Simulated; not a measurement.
# Sr4Ir4Ge2, a composed functional: a self-consistent calculation at fixed positions

Program: an electronic-structure code (development build), plane waves with its own PAW datasets. The cell is a known structure type with other elements put in, then strained and with its atoms displaced. It was generated, and needn't be a real material.

## Input

Lengths are in Å, energies in eV and positions fractional. Keys for the starting density, mixing and convergence are left out.

```yaml
crystal:
  lattice:
    - [-0.006259, 5.894425, 0.010827]
    - [5.123229, -2.952651, -0.001231]
    - [1.911694, -0.016516, -7.888324]
  atoms:
    - { symbol: Sr, position: [0.503622, 0.791033, 0.596004] }
    - { symbol: Sr, position: [0.8441, 0.328249, 0.847156] }
    - { symbol: Sr, position: [0.486579, 0.336554, 0.328612] }
    - { symbol: Sr, position: [0.232809, 0.704382, 0.165802] }
    - { symbol: Ir, position: [0.23298, 0.276639, 0.987419] }
    - { symbol: Ir, position: [0.051712, 0.769223, 0.494768] }
    - { symbol: Ir, position: [0.762407, 0.769318, 0.996183] }
    - { symbol: Ir, position: [0.017769, 0.25772, 0.463021] }
    - { symbol: Ge, position: [0.175822, 0.04081, 0.726814] }
    - { symbol: Ge, position: [0.923895, 0.032246, 0.216781] }
kpoints:
  mp_grid: { grid: [4, 4, 3], shift: [0.0, 0.0, 0.0] }
magnetization:
  spin_polarized: false
scf:
  occupations: { method: tetrahedron }
  lower_state_search: "off"
hamiltonian:
  pseudopotentials: { kind: paw }
  xc:
    exchange: { pbe: { weight: 1.0, kappa: 0.875, mu: 0.1707 } }
    correlation: lda
basis:
  ecutwfc: 420
```

## Result

- Free energy: -70654.4658 eV per cell, -7065.4466 eV per atom (its zero depends on the PAW datasets)
- Valence electrons: 136
- k-points at the start of the run: 26
- Spin: not polarised

Electrons near each atom are the smooth valence density's integral over a sphere (radii in Å: Sr 1.40, Ir 1.40, Ge 1.40). The spheres may overlap, only waves up to 11 Å⁻¹ are summed, and the values aren't ionic charges.

| Atom | Electrons |
|---|---|
| Sr 1 | 8.20 |
| Sr 2 | 8.19 |
| Sr 3 | 8.24 |
| Sr 4 | 8.18 |
| Ir 5 | 16.09 |
| Ir 6 | 15.99 |
| Ir 7 | 15.92 |
| Ir 8 | 16.05 |
| Ge 9 | 12.94 |
| Ge 10 | 13.41 |

Long-wave Fourier components of the smooth valence density, as its integral over the cell times exp(-iG·r), in electrons:

| h k l | d, Å | Re | Im |
|---|---|---|---|
| 0 0 1 | 7.890 | -0.71 | -5.48 |
| 1 -1 0 | 5.074 | 31.2 | 6.46 |
| 1 0 0 | 5.069 | 36.5 | -13.0 |
| 0 1 0 | 4.977 | 16.3 | -4.06 |
| 0 1 1 | 4.742 | -3.17 | 0.09 |
| 1 -1 -1 | 4.529 | 11.2 | 9.52 |
| 1 0 1 | 4.510 | -5.86 | 4.69 |
| 1 0 -1 | 4.056 | -15.2 | 11.8 |
| 1 -1 1 | 4.048 | 30.2 | 1.20 |
| 0 0 2 | 3.945 | 21.4 | 1.10 |
| 0 1 -1 | 3.824 | -3.36 | -5.28 |
| 0 1 2 | 3.520 | 7.19 | -2.85 |
| 1 -1 -2 | 3.318 | 3.88 | 7.17 |
| 1 0 2 | 3.305 | 2.33 | 4.85 |

This state isn't known to be the ground state.
